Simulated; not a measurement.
# O8Rb4Li2Hg2, r2SCAN: a self-consistent calculation at fixed positions

Program: an electronic-structure code (development build), plane waves with its own PAW datasets. The cell is a known structure type with other elements put in, at an estimated volume. It was generated, and needn't be a real material.

## Input

Lengths are in Å, energies in eV and positions fractional. Keys for the starting density, mixing and convergence are left out.

```yaml
crystal:
  lattice:
    - [6.077909, 0.0, 0.0]
    - [3.038955, -6.048445, 0.0]
    - [0.0, 0.0, -8.201404]
  atoms:
    - { symbol: O, position: [0.1191, 0.2896, 0.7183] }
    - { symbol: O, position: [0.8809, 0.7104, 0.2183] }
    - { symbol: O, position: [0.5913, 0.2896, 0.7183] }
    - { symbol: O, position: [0.4087, 0.7104, 0.2183] }
    - { symbol: Rb, position: [0.395, 0.21, 0.0512] }
    - { symbol: Rb, position: [0.605, 0.79, 0.5512] }
    - { symbol: O, position: [0.366, 0.268, 0.4113] }
    - { symbol: O, position: [0.634, 0.732, 0.9113] }
    - { symbol: Li, position: [0.8011, 0.3978, 0.8284] }
    - { symbol: Li, position: [0.1989, 0.6022, 0.3284] }
    - { symbol: O, position: [0.165, 0.67, 0.5764] }
    - { symbol: O, position: [0.835, 0.33, 0.0764] }
    - { symbol: Rb, position: [0.9383, 0.1234, 0.4068] }
    - { symbol: Rb, position: [0.0617, 0.8766, 0.9068] }
    - { symbol: Hg, position: [0.3095, 0.381, 0.6106] }
    - { symbol: Hg, position: [0.6905, 0.619, 0.1106] }
kpoints:
  mp_grid: { grid: [4, 3, 3], shift: [0.5, 0.0, 0.5] }
magnetization:
  spin_polarized: false
scf:
  occupations: { method: fermi_dirac, width: 0.0274 }
  lower_state_search: "off"
hamiltonian:
  pseudopotentials: { kind: paw }
  xc: r2scan
basis:
  ecutwfc: 500
```

## Result

- Free energy: -45707.8175 eV per cell, -2856.7386 eV per atom (its zero depends on the PAW datasets)
- Energy extrapolated to zero smearing: -45707.7920 eV per cell
- Valence electrons: 130
- k-points at the start of the run: 12
- Spin: not polarised

Electrons near each atom are the smooth valence density's integral over a sphere (radii in Å: O 0.95, Rb 1.40, Li 1.40, Hg 1.40). The spheres may overlap, only waves up to 11 Å⁻¹ are summed, and the values aren't ionic charges.

| Atom | Electrons |
|---|---|
| O 1 | 5.75 |
| O 2 | 5.75 |
| O 3 | 5.75 |
| O 4 | 5.75 |
| Rb 5 | 7.45 |
| Rb 6 | 7.45 |
| O 7 | 5.75 |
| O 8 | 5.75 |
| Li 9 | 3.39 |
| Li 10 | 3.39 |
| O 11 | 5.76 |
| O 12 | 5.76 |
| Rb 13 | 7.45 |
| Rb 14 | 7.45 |
| Hg 15 | 20.63 |
| Hg 16 | 20.63 |

Long-wave Fourier components of the smooth valence density, as its integral over the cell times exp(-iG·r), in electrons:

| h k l | d, Å | Re | Im |
|---|---|---|---|
| 0 1 0 | 6.048 | -28.1 | 0.00 |
| 1 0 0 | 5.431 | -11.8 | 0.00 |
| 1 1 0 | 5.431 | -11.8 | 0.00 |
| 0 1 1 | 4.868 | 18.5 | 16.2 |
| 0 1 -1 | 4.868 | -18.5 | 16.2 |
| 1 0 1 | 4.528 | 16.5 | 29.0 |
| 1 0 -1 | 4.528 | -16.5 | 29.0 |
| 1 1 1 | 4.528 | -16.5 | -29.0 |
| 1 1 -1 | 4.528 | 16.5 | -29.0 |
| 0 0 2 | 4.101 | 7.61 | -29.5 |
| 0 1 2 | 3.394 | 4.12 | 26.4 |
| 0 1 -2 | 3.394 | 4.12 | -26.4 |
| 1 -1 0 | 3.360 | 28.0 | 0.00 |
| 1 2 0 | 3.360 | 28.0 | 0.00 |

This state isn't known to be the ground state.
